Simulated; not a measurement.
# Ag2Al2S4, PBE: a self-consistent calculation at fixed positions

Program: an electronic-structure code (development build), plane waves with its own PAW datasets. The cell is a slab in vacuum. It was generated, and needn't be a real material.

## Input

Lengths are in Å, energies in eV and positions fractional. Keys for the starting density, mixing and convergence are left out.

```yaml
crystal:
  lattice:
    - [6.329268, 0.0, 0.0]
    - [2.358774, 4.921868, 0.0]
    - [0.0, 0.0, 16.565125]
  atoms:
    - { symbol: Ag, position: [0.303873, 0.857773, 0.196161] }
    - { symbol: Ag, position: [0.916222, 0.609396, 0.26772] }
    - { symbol: Al, position: [0.065612, 0.479381, 0.063168] }
    - { symbol: Al, position: [0.666059, 0.161276, 0.11497] }
    - { symbol: S, position: [0.789408, 0.368742, 0.019797] }
    - { symbol: S, position: [0.61036, 0.408437, 0.221935] }
    - { symbol: S, position: [0.967604, 0.746955, 0.150996] }
    - { symbol: S, position: [0.348408, 0.208888, 0.099259] }
kpoints:
  mp_grid: { grid: [3, 4, 1], shift: [0.0, 0.0, 0.0] }
magnetization:
  spin_polarized: false
scf:
  occupations: { method: fermi_dirac }
  lower_state_search: "off"
hamiltonian:
  pseudopotentials: { kind: paw }
  xc: pbe
basis:
  ecutwfc: 420
```

## Result

- Free energy: -19863.3303 eV per cell, -2482.9163 eV per atom (its zero depends on the PAW datasets)
- Energy extrapolated to zero smearing: -19863.3285 eV per cell
- Valence electrons: 68
- k-points at the start of the run: 7
- Spin: not polarised

Electrons near each atom are the smooth valence density's integral over a sphere (radii in Å: Ag 1.40, Al 1.40, S 1.32). The spheres may overlap, only waves up to 11 Å⁻¹ are summed, and the values aren't ionic charges.

| Atom | Electrons |
|---|---|
| Ag 1 | 18.00 |
| Ag 2 | 18.08 |
| Al 3 | 3.31 |
| Al 4 | 3.01 |
| S 5 | 5.42 |
| S 6 | 5.40 |
| S 7 | 5.87 |
| S 8 | 5.87 |

Long-wave Fourier components of the smooth valence density, as its integral over the cell times exp(-iG·r), in electrons:

| h k l | d, Å | Re | Im |
|---|---|---|---|
| 0 0 1 | 16.565 | 23.9 | -53.8 |
| 0 0 2 | 8.283 | -29.3 | -24.8 |
| 1 0 0 | 5.708 | 8.76 | -1.51 |
| 0 0 3 | 5.522 | -13.1 | 17.8 |
| 1 0 1 | 5.396 | -5.29 | -10.6 |
| 1 0 -1 | 5.396 | 1.98 | 4.63 |
| 1 1 0 | 4.926 | -6.09 | -7.95 |
| 0 1 0 | 4.922 | -8.85 | 15.3 |
| 1 1 1 | 4.722 | -2.73 | 2.46 |
| 1 1 -1 | 4.722 | 8.82 | -9.93 |
| 0 1 1 | 4.718 | 20.1 | 3.70 |
| 0 1 -1 | 4.718 | -17.8 | -9.07 |
| 1 0 2 | 4.700 | -17.2 | 8.99 |
| 1 0 -2 | 4.700 | 4.47 | -1.49 |

This state isn't known to be the ground state.
